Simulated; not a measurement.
# FeCl2B2, a composed functional: a self-consistent calculation at fixed positions

Program: an electronic-structure code (development build), plane waves with its own PAW datasets. The cell is a known structure type with other elements put in, at an estimated volume. It was generated, and needn't be a real material.

## Input

Lengths are in Å, energies in eV and positions fractional. Keys for the starting density, mixing and convergence are left out.

```yaml
crystal:
  lattice:
    - [0.0, 0.0, 3.56018258]
    - [3.96416311, -2.55723512, 1.78009129]
    - [3.96416311, 2.55723512, -1.78009129]
  atoms:
    - { symbol: Fe, position: [0.0, 0.0, 0.0] }
    - { symbol: Cl, position: [0.5, 0.705, 0.705] }
    - { symbol: Cl, position: [0.5, 0.295, 0.295] }
    - { symbol: B, position: [0.8, 0.7, 0.3] }
    - { symbol: B, position: [0.2, 0.3, 0.7] }
kpoints:
  mp_grid: { grid: [6, 4, 4], shift: [0.0, 0.0, 0.0] }
magnetization:
  spin_polarized: false
scf:
  occupations: { method: tetrahedron }
  lower_state_search: "off"
hamiltonian:
  pseudopotentials: { kind: paw }
  xc: { exchange: r2scan, correlation: pbesol }
basis:
  ecutwfc: 500
```

## Result

- Free energy: -6969.6596 eV per cell, -1393.9319 eV per atom (its zero depends on the PAW datasets)
- Valence electrons: 36
- k-points at the start of the run: 34
- Spin: not polarised

Electrons near each atom are the smooth valence density's integral over a sphere (radii in Å: Fe 1.40, Cl 1.28, B 1.15). The spheres may overlap, only waves up to 11 Å⁻¹ are summed, and the values aren't ionic charges.

| Atom | Electrons |
|---|---|
| Fe 1 | 15.21 |
| Cl 2 | 6.23 |
| Cl 3 | 6.23 |
| B 4 | 2.25 |
| B 5 | 2.25 |

Long-wave Fourier components of the smooth valence density, as its integral over the cell times exp(-iG·r), in electrons:

| h k l | d, Å | Re | Im |
|---|---|---|---|
| 0 1 0 | 4.298 | 9.34 | 0.00 |
| 0 0 1 | 4.298 | 9.34 | 0.00 |
| 0 1 1 | 3.964 | 8.63 | 0.00 |
| 1 0 -1 | 3.248 | 11.2 | 0.00 |
| 1 1 0 | 3.248 | 11.2 | 0.00 |
| 1 0 0 | 2.922 | 5.08 | 0.00 |
| 1 1 -1 | 2.922 | 5.08 | 0.00 |
| 0 1 -1 | 2.557 | 14.3 | 0.00 |
| 1 0 -2 | 2.352 | 14.0 | 0.00 |
| 1 1 1 | 2.352 | 14.0 | 0.00 |
| 1 2 0 | 2.352 | 14.0 | 0.00 |
| 1 -1 -1 | 2.352 | 14.0 | 0.00 |
| 0 1 2 | 2.348 | 12.7 | 0.00 |
| 0 2 1 | 2.348 | 12.7 | 0.00 |

This state isn't known to be the ground state.
